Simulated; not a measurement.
# Sr2N4C2, r2SCAN: a self-consistent calculation at fixed positions

Program: an electronic-structure code (development build), plane waves with its own PAW datasets. The cell is strained, with displaced atoms. It was generated, and needn't be a real material.

## Input

Lengths are in Å, energies in eV and positions fractional. Keys for the starting density, mixing and convergence are left out.

```yaml
crystal:
  lattice:
    - [4.030683, 2.273278, -4.991091]
    - [-2.050748, 3.501805, 0.013998]
    - [2.014934, 1.166966, 5.004658]
  atoms:
    - { symbol: Sr, position: [0.500015, 0.002956, 0.000107] }
    - { symbol: Sr, position: [0.998645, 0.501594, 0.495537] }
    - { symbol: "N", position: [0.416879, 0.508859, 0.667061] }
    - { symbol: "N", position: [0.914161, 0.001152, 0.154917] }
    - { symbol: "N", position: [0.078183, 0.009766, 0.829004] }
    - { symbol: "N", position: [0.582684, 0.49624, 0.336442] }
    - { symbol: C, position: [0.998029, 0.007736, 0.000106] }
    - { symbol: C, position: [0.50032, 0.49887, 0.496647] }
kpoints:
  mp_grid: { grid: [3, 5, 4], shift: [0.5, 0.5, 0.0] }
magnetization:
  spin_polarized: false
scf:
  occupations: { method: fermi_dirac }
  lower_state_search: "off"
hamiltonian:
  pseudopotentials: { kind: paw }
  xc: r2scan
basis:
  ecutwfc: 500
```

## Result

- Free energy: -9160.5152 eV per cell, -1145.0644 eV per atom (its zero depends on the PAW datasets)
- Energy extrapolated to zero smearing: -9160.5152 eV per cell
- Valence electrons: 48
- k-points at the start of the run: 31
- Spin: not polarised

Electrons near each atom are the smooth valence density's integral over a sphere (radii in Å: Sr 1.40, N 1.02, C 1.06). The spheres may overlap, only waves up to 11 Å⁻¹ are summed, and the values aren't ionic charges.

| Atom | Electrons |
|---|---|
| Sr 1 | 8.02 |
| Sr 2 | 8.02 |
| N 3 | 5.27 |
| N 4 | 5.43 |
| N 5 | 5.30 |
| N 6 | 5.38 |
| C 7 | 5.28 |
| C 8 | 5.16 |

Long-wave Fourier components of the smooth valence density, as the integral over the cell of the density times exp(-iG·r), in electrons:

| h k l | d, Å | Re | Im |
|---|---|---|---|
| 1 0 0 | 6.300 | 0.03 | 0.29 |
| 0 0 1 | 5.110 | 0.12 | 0.07 |
| 1 0 -1 | 5.000 | -7.85 | 0.09 |
| 0 1 0 | 4.058 | 0.01 | -0.36 |
| 1 -1 0 | 3.434 | 7.57 | 0.44 |
| 1 0 1 | 3.391 | 7.62 | 0.32 |
| 1 1 0 | 3.389 | 7.63 | -0.13 |
| 2 0 -1 | 3.295 | 0.17 | 0.23 |
| 0 1 -1 | 3.184 | 22.1 | -0.75 |
| 0 1 1 | 3.171 | 21.9 | -0.08 |
| 1 -1 -1 | 3.162 | 0.65 | 0.07 |
| 2 0 0 | 3.150 | 21.7 | 0.32 |
| 1 1 -1 | 3.140 | -0.35 | -0.09 |
| 1 0 -2 | 2.759 | 0.12 | 0.46 |

This state isn't known to be the ground state.
